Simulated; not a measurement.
# Si4Nb4Ir4, r2SCAN: a self-consistent calculation at fixed positions

Program: an electronic-structure code (development build), plane waves with its own PAW datasets. The cell is strained, with displaced atoms. It was generated, and needn't be a real material.

## Input

Lengths are in Å, energies in eV and positions fractional. Keys for the starting density, mixing and convergence are left out.

```yaml
crystal:
  lattice:
    - [6.552869, 0.02996, -0.061944]
    - [0.017729, 3.788622, 0.074965]
    - [-0.070292, 0.143756, 7.348001]
  atoms:
    - { symbol: Si, position: [0.72593, 0.244271, 0.369264] }
    - { symbol: Si, position: [0.759651, 0.718162, 0.862862] }
    - { symbol: Si, position: [0.202066, 0.262862, 0.10858] }
    - { symbol: Si, position: [0.283786, 0.74191, 0.647299] }
    - { symbol: Nb, position: [0.95221, 0.246526, 0.699884] }
    - { symbol: Nb, position: [0.525658, 0.734728, 0.176435] }
    - { symbol: Nb, position: [0.497067, 0.234548, 0.846521] }
    - { symbol: Nb, position: [0.032905, 0.761815, 0.314368] }
    - { symbol: Ir, position: [0.37056, 0.226449, 0.442346] }
    - { symbol: Ir, position: [0.158, 0.741188, 0.946523] }
    - { symbol: Ir, position: [0.847697, 0.29143, 0.063141] }
    - { symbol: Ir, position: [0.657429, 0.746874, 0.578646] }
kpoints:
  mp_grid: { grid: [3, 5, 3], shift: [0.5, 0.0, 0.0] }
magnetization:
  spin_polarized: false
scf:
  occupations: { method: gaussian, width: 0.0139 }
  lower_state_search: "off"
hamiltonian:
  pseudopotentials: { kind: paw }
  xc: r2scan
basis:
  ecutwfc: 500
```

## Result

- Free energy: -68613.8939 eV per cell, -5717.8245 eV per atom (its zero depends on the PAW datasets)
- Energy extrapolated to zero smearing: -68613.8936 eV per cell
- Valence electrons: 136
- k-points at the start of the run: 23
- Spin: not polarised

Electrons near each atom are the smooth valence density's integral over a sphere (radii in Å: Si 1.40, Nb 1.40, Ir 1.40). The spheres may overlap, only waves up to 11 Å⁻¹ are summed, and the values aren't ionic charges.

| Atom | Electrons |
|---|---|
| Si 1 | 4.08 |
| Si 2 | 4.68 |
| Si 3 | 4.50 |
| Si 4 | 3.91 |
| Nb 5 | 11.32 |
| Nb 6 | 11.27 |
| Nb 7 | 11.41 |
| Nb 8 | 11.21 |
| Ir 9 | 16.19 |
| Ir 10 | 16.54 |
| Ir 11 | 16.53 |
| Ir 12 | 16.45 |

Long-wave Fourier components of the smooth valence density, as the integral over the cell of the density times exp(-iG·r), in electrons:

| h k l | d, Å | Re | Im |
|---|---|---|---|
| 0 0 1 | 7.343 | 4.85 | 1.14 |
| 1 0 0 | 6.552 | -2.36 | 4.11 |
| 1 0 -1 | 4.936 | 18.0 | -0.58 |
| 1 0 1 | 4.842 | 10.7 | -1.84 |
| 0 1 0 | 3.786 | -1.98 | 0.44 |
| 0 0 2 | 3.671 | 12.3 | -0.78 |
| 0 1 1 | 3.421 | 0.94 | 0.31 |
| 0 1 -1 | 3.312 | -10.9 | -1.42 |
| 1 1 0 | 3.292 | 0.90 | -2.24 |
| 2 0 0 | 3.276 | 9.24 | -0.17 |
| 1 -1 0 | 3.264 | -5.53 | -4.55 |
| 1 0 -2 | 3.229 | -26.1 | -2.41 |
| 1 0 2 | 3.177 | 19.3 | -4.38 |
| 1 -1 -1 | 3.032 | -22.9 | 1.12 |

This state isn't known to be the ground state.
